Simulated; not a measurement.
# K16F15, PBE: a self-consistent calculation at fixed positions

Program: an electronic-structure code (development build), plane waves with its own PAW datasets. The cell is a crystal's, with a point defect. It was generated, and needn't be a real material.

## Input

Lengths are in Å, energies in eV and positions fractional. Keys for the starting density, mixing and convergence are left out.

```yaml
crystal:
  lattice:
    - [-5.34607677, 5.34607677, 5.34607677]
    - [5.34607677, -5.34607677, 5.34607677]
    - [5.34607677, 5.34607677, -5.34607677]
  atoms:
    - { symbol: K, position: [0.0, 0.0, 0.0], spin: 0.1667 }
    - { symbol: K, position: [0.0, 0.25, 0.75], spin: 0.1667 }
    - { symbol: K, position: [0.0, 0.5, 0.5] }
    - { symbol: K, position: [0.0, 0.75, 0.25] }
    - { symbol: K, position: [0.25, 0.0, 0.75], spin: 0.1667 }
    - { symbol: K, position: [0.25, 0.25, 0.5] }
    - { symbol: K, position: [0.25, 0.5, 0.25], spin: 0.1667 }
    - { symbol: K, position: [0.25, 0.75, 0.0] }
    - { symbol: K, position: [0.5, 0.0, 0.5] }
    - { symbol: K, position: [0.5, 0.25, 0.25], spin: 0.1667 }
    - { symbol: K, position: [0.5, 0.5, 0.0], spin: 0.1667 }
    - { symbol: K, position: [0.5, 0.75, 0.75] }
    - { symbol: K, position: [0.75, 0.0, 0.25] }
    - { symbol: K, position: [0.75, 0.25, 0.0] }
    - { symbol: K, position: [0.75, 0.5, 0.75] }
    - { symbol: K, position: [0.75, 0.75, 0.5] }
    - { symbol: F, position: [0.5, 0.5, 0.5] }
    - { symbol: F, position: [0.5, 0.75, 0.25] }
    - { symbol: F, position: [0.5, 0.0, 0.0] }
    - { symbol: F, position: [0.5, 0.25, 0.75] }
    - { symbol: F, position: [0.75, 0.5, 0.25] }
    - { symbol: F, position: [0.75, 0.75, 0.0] }
    - { symbol: F, position: [0.75, 0.0, 0.75] }
    - { symbol: F, position: [0.75, 0.25, 0.5] }
    - { symbol: F, position: [0.0, 0.5, 0.0] }
    - { symbol: F, position: [0.0, 0.75, 0.75] }
    - { symbol: F, position: [0.0, 0.0, 0.5] }
    - { symbol: F, position: [0.0, 0.25, 0.25] }
    - { symbol: F, position: [0.25, 0.5, 0.75] }
    - { symbol: F, position: [0.25, 0.75, 0.5] }
    - { symbol: F, position: [0.25, 0.0, 0.25] }
kpoints:
  mp_grid: { grid: [3, 3, 3], shift: [0.5, 0.5, 0.5] }
magnetization:
  spin_polarized: true
scf:
  occupations: { method: fermi_dirac }
hamiltonian:
  pseudopotentials: { kind: paw }
  xc: pbe
basis:
  ecutwfc: 420
```

## Result

- Free energy: -36768.8039 eV per cell, -1186.0904 eV per atom (its zero depends on the PAW datasets)
- Energy extrapolated to zero smearing: -36768.7949 eV per cell
- Valence electrons: 249
- k-points at the start of the run: 4
- Spin: collinear

Electrons near each atom are the smooth valence density's integral over a sphere (radii in Å: K 1.40, F 0.96). The spheres may overlap, only waves up to 11 Å⁻¹ are summed, and the values aren't ionic charges. The spin moments are the program's own, from other spheres that don't overlap.

| Atom | Electrons | Spin moment, μB |
|---|---|---|
| K 1 | 7.87 | 0.02 |
| K 2 | 7.87 | 0.02 |
| K 3 | 7.87 | 0.00 |
| K 4 | 7.87 | 0.00 |
| K 5 | 7.87 | 0.02 |
| K 6 | 7.87 | 0.00 |
| K 7 | 7.87 | 0.02 |
| K 8 | 7.87 | 0.00 |
| K 9 | 7.87 | 0.00 |
| K 10 | 7.87 | 0.02 |
| K 11 | 7.87 | 0.02 |
| K 12 | 7.87 | 0.00 |
| K 13 | 7.87 | 0.00 |
| K 14 | 7.87 | 0.00 |
| K 15 | 7.87 | 0.00 |
| K 16 | 7.87 | 0.00 |
| F 17 | 6.69 | 0.00 |
| F 18 | 6.69 | 0.00 |
| F 19 | 6.69 | 0.00 |
| F 20 | 6.69 | 0.00 |
| F 21 | 6.69 | 0.00 |
| F 22 | 6.69 | 0.00 |
| F 23 | 6.69 | 0.00 |
| F 24 | 6.69 | 0.00 |
| F 25 | 6.69 | 0.00 |
| F 26 | 6.69 | 0.00 |
| F 27 | 6.69 | 0.00 |
| F 28 | 6.69 | 0.00 |
| F 29 | 6.69 | 0.00 |
| F 30 | 6.69 | 0.00 |
| F 31 | 6.69 | 0.00 |

Long-wave Fourier components of the smooth valence density, as its integral over the cell times exp(-iG·r), in electrons:

| h k l | d, Å | Re | Im |
|---|---|---|---|
| 1 0 -1 | 7.561 | 0.00 | 6.79 |
| 1 -1 0 | 7.561 | -6.79 | 0.00 |
| 0 0 1 | 7.561 | -6.79 | 0.00 |
| 0 1 0 | 7.561 | 0.00 | 6.79 |
| 0 1 -1 | 7.561 | 0.00 | 6.79 |
| 1 0 0 | 7.561 | 0.00 | 6.79 |
| 1 -1 -1 | 5.346 | -6.57 | 0.00 |
| 1 1 -1 | 5.346 | 6.57 | 0.00 |
| 1 -1 1 | 5.346 | -6.57 | 0.00 |
| 0 2 -1 | 4.365 | 6.29 | 0.00 |
| 1 1 -2 | 4.365 | 6.29 | 0.00 |
| 2 0 -1 | 4.365 | 6.29 | 0.00 |
| 2 -1 0 | 4.365 | 0.00 | 6.29 |
| 2 -1 -1 | 4.365 | 0.00 | 6.29 |

This state isn't known to be the ground state.
